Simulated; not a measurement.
# O3TiLaOs3I3, PBE: a self-consistent calculation at fixed positions

Program: an electronic-structure code (development build), plane waves with its own PAW datasets. The cell is a stack of two films. It was generated, and needn't be a real material.

## Input

Lengths are in Å, energies in eV and positions fractional. Keys for the starting density, mixing and convergence are left out.

```yaml
crystal:
  lattice:
    - [4.023963, -0.014952, -0.02778]
    - [-0.014952, 3.711492, 0.04161]
    - [-0.115252, 0.172624, 15.810575]
  atoms:
    - { symbol: O, position: [0.449828, 0.96628, 0.183684] }
    - { symbol: O, position: [0.949687, 0.472095, 0.184631] }
    - { symbol: O, position: [0.960369, 0.965925, 0.05665] }
    - { symbol: Ti, position: [0.960389, 0.964739, 0.185876] }
    - { symbol: La, position: [0.451025, 0.470808, 0.06353] }
    - { symbol: Os, position: [0.643706, 0.949183, 0.452697] }
    - { symbol: Os, position: [0.636861, 0.978983, 0.68848] }
    - { symbol: Os, position: [0.632852, 0.963595, 0.922207] }
    - { symbol: I, position: [0.126894, 0.45313, 0.336494] }
    - { symbol: I, position: [0.143439, 0.463586, 0.56532] }
    - { symbol: I, position: [0.139463, 0.479049, 0.80887] }
kpoints:
  mp_grid: { grid: [5, 5, 2], shift: [0.0, 0.0, 0.0] }
magnetization:
  spin_polarized: false
scf:
  occupations: { method: fermi_dirac }
  lower_state_search: "off"
hamiltonian:
  pseudopotentials: { kind: paw }
  xc: pbe
basis:
  ecutwfc: 420
```

## Result

- Free energy: -67135.5531 eV per cell, -6103.2321 eV per atom (its zero depends on the PAW datasets)
- Energy extrapolated to zero smearing: -67135.3182 eV per cell
- Valence electrons: 140
- k-points at the start of the run: 26
- Spin: not polarised

Electrons near each atom are the smooth valence density's integral over a sphere (radii in Å: O 0.95, Ti 1.40, La 1.40, Os 1.40, I 1.40). The spheres may overlap, only waves up to 11 Å⁻¹ are summed, and the values aren't ionic charges.

| Atom | Electrons |
|---|---|
| O 1 | 5.67 |
| O 2 | 5.80 |
| O 3 | 5.59 |
| Ti 4 | 11.91 |
| La 5 | 8.23 |
| Os 6 | 14.19 |
| Os 7 | 14.17 |
| Os 8 | 14.37 |
| I 9 | 14.99 |
| I 10 | 14.85 |
| I 11 | 14.84 |

Long-wave Fourier components of the smooth valence density, as its integral over the cell times exp(-iG·r), in electrons:

| h k l | d, Å | Re | Im |
|---|---|---|---|
| 0 0 1 | 15.806 | -0.22 | -2.67 |
| 0 0 2 | 7.903 | -2.82 | -3.79 |
| 0 0 3 | 5.269 | -12.2 | -1.04 |
| 1 0 0 | 4.024 | 9.40 | -0.24 |
| 0 0 4 | 3.952 | -7.06 | 5.93 |
| 1 0 -1 | 3.912 | -0.56 | 18.4 |
| 1 0 1 | 3.886 | -5.63 | -6.52 |
| 0 1 0 | 3.711 | 4.87 | 1.76 |
| 0 1 1 | 3.630 | 10.2 | 1.97 |
| 1 0 -2 | 3.606 | -16.5 | 11.3 |
| 0 1 -1 | 3.595 | 10.4 | 3.83 |
| 1 0 2 | 3.565 | -12.0 | 5.06 |
| 0 1 2 | 3.388 | 7.68 | -4.85 |
| 0 1 -2 | 3.331 | 6.29 | 10.2 |

This state isn't known to be the ground state.
